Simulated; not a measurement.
# SrZrO3, HSE06: a self-consistent calculation at fixed positions

Program: an electronic-structure code (development build), plane waves with its own PAW datasets. The cell matches entry 1010424 of the Crystallography Open Database, at 0.981 times its volume per atom.

## Input

Lengths are in Å, energies in eV and positions fractional. Keys for the starting density, mixing and convergence are left out.

```yaml
crystal:
  lattice:
    - [4.063076, 0.0, 0.0]
    - [0.0, 4.063076, 0.0]
    - [0.0, 0.0, 4.063076]
  atoms:
    - { symbol: Sr, position: [0.5, 0.5, 0.5] }
    - { symbol: Zr, position: [0.0, 0.0, 0.0] }
    - { symbol: O, position: [0.5, 0.0, 0.0] }
    - { symbol: O, position: [0.0, 0.5, 0.0] }
    - { symbol: O, position: [0.0, 0.0, 0.5] }
kpoints:
  mp_grid: { grid: [3, 3, 3], shift: [0, 0, 0] }
magnetization:
  spin_polarized: false
scf:
  occupations: { method: fermi_dirac }
hamiltonian:
  pseudopotentials: { kind: paw }
  xc: hse06
basis:
  ecutwfc: 420
```

## Result

The hybrid ran on the mesh above. Its free energy and density were then corrected to a 5×5×5 mesh, by adding the change that a PBE run showed between the two meshes.

- Free energy: -9443.5944 eV per cell, -1888.7189 eV per atom (its zero depends on the PAW datasets)
- Valence electrons: 40
- k-points at the start of the run: 4
- Spin: not polarised

Electrons near each atom are the smooth valence density's integral over a sphere (radii in Å: Sr 1.40, Zr 1.40, O 0.95). The spheres may overlap, only waves up to 11 Å⁻¹ are summed, and the values aren't ionic charges.

| Atom | Electrons |
|---|---|
| Sr 1 | 7.98 |
| Zr 2 | 10.78 |
| O 3 | 5.82 |
| O 4 | 5.82 |
| O 5 | 5.82 |

Long-wave Fourier components of the smooth valence density, as its integral over the cell times exp(-iG·r), in electrons:

| h k l | d, Å | Re | Im |
|---|---|---|---|
| 0 0 1 | 4.063 | 6.83 | 0.00 |
| 0 1 0 | 4.063 | 6.83 | 0.00 |
| 1 0 0 | 4.063 | 6.83 | 0.00 |
| 0 1 1 | 2.873 | 5.49 | 0.00 |
| 0 1 -1 | 2.873 | 5.49 | 0.00 |
| 1 0 1 | 2.873 | 5.49 | 0.00 |
| 1 0 -1 | 2.873 | 5.49 | 0.00 |
| 1 1 0 | 2.873 | 5.49 | 0.00 |
| 1 -1 0 | 2.873 | 5.49 | 0.00 |
| 1 1 1 | 2.346 | -10.2 | 0.00 |
| 1 1 -1 | 2.346 | -10.2 | 0.00 |
| 1 -1 1 | 2.346 | -10.2 | 0.00 |
| 1 -1 -1 | 2.346 | -10.2 | 0.00 |
| 0 0 2 | 2.031 | 15.1 | 0.00 |

This state isn't known to be the ground state.
